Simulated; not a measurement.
# S4GeHgCu2, r2SCAN: a self-consistent calculation at fixed positions

Program: an electronic-structure code (development build), plane waves with its own PAW datasets. The cell is strained, with displaced atoms. It was generated, and needn't be a real material.

## Input

Lengths are in Å, energies in eV and positions fractional. Keys for the starting density, mixing and convergence are left out.

```yaml
crystal:
  lattice:
    - [-0.135646, 5.496502, 0.004611]
    - [5.627364, -0.135646, 0.025805]
    - [2.72107, 2.675999, -5.20234]
  atoms:
    - { symbol: S, position: [0.41482, 0.387723, 0.763682] }
    - { symbol: S, position: [0.609848, 0.151445, 0.243813] }
    - { symbol: S, position: [0.848666, 0.879916, 0.73757] }
    - { symbol: S, position: [0.143952, 0.599641, 0.292738] }
    - { symbol: Ge, position: [0.499399, 0.449832, 0.041418] }
    - { symbol: Hg, position: [0.015078, 0.97992, 0.024402] }
    - { symbol: Cu, position: [0.761832, 0.277443, 0.490879] }
    - { symbol: Cu, position: [0.263751, 0.789081, 0.46722] }
kpoints:
  mp_grid: { grid: [4, 4, 4], shift: [0.5, 0.5, 0.5] }
magnetization:
  spin_polarized: true
scf:
  occupations: { method: fermi_dirac }
hamiltonian:
  pseudopotentials: { kind: paw }
  xc: r2scan
basis:
  ecutwfc: 500
```

## Result

- Free energy: -35018.0759 eV per cell, -4377.2595 eV per atom (its zero depends on the PAW datasets)
- Energy extrapolated to zero smearing: -35018.0744 eV per cell
- Valence electrons: 96
- k-points at the start of the run: 32
- Spin: collinear, with every site's spin moment under 0.01 μB

Electrons near each atom are the smooth valence density's integral over a sphere (radii in Å: S 1.32, Ge 1.40, Hg 1.40, Cu 1.40). The spheres may overlap, only waves up to 11 Å⁻¹ are summed, and the values aren't ionic charges.

| Atom | Electrons |
|---|---|
| S 1 | 5.46 |
| S 2 | 5.78 |
| S 3 | 5.33 |
| S 4 | 5.58 |
| Ge 5 | 13.47 |
| Hg 6 | 18.61 |
| Cu 7 | 18.71 |
| Cu 8 | 18.78 |

Long-wave Fourier components of the smooth valence density, as the integral over the cell of the density times exp(-iG·r), in electrons:

| h k l | d, Å | Re | Im |
|---|---|---|---|
| 0 0 1 | 5.217 | -6.82 | -9.91 |
| 0 1 0 | 4.969 | 5.23 | -2.66 |
| 0 1 1 | 4.930 | 5.27 | -1.73 |
| 1 0 0 | 4.864 | 2.52 | -0.89 |
| 1 0 1 | 4.856 | -1.06 | -1.07 |
| 1 -1 0 | 4.028 | -6.87 | -10.7 |
| 1 1 1 | 3.836 | -5.97 | 3.64 |
| 1 -1 1 | 3.196 | 49.8 | 8.40 |
| 1 -1 -1 | 3.180 | 53.5 | -12.9 |
| 1 1 0 | 3.102 | 51.0 | 5.88 |
| 1 1 2 | 3.079 | 49.2 | -16.3 |
| 0 1 -1 | 2.970 | 2.01 | -1.88 |
| 0 1 2 | 2.946 | -0.36 | -1.56 |
| 1 0 -1 | 2.941 | 5.67 | -1.69 |

This state isn't known to be the ground state.
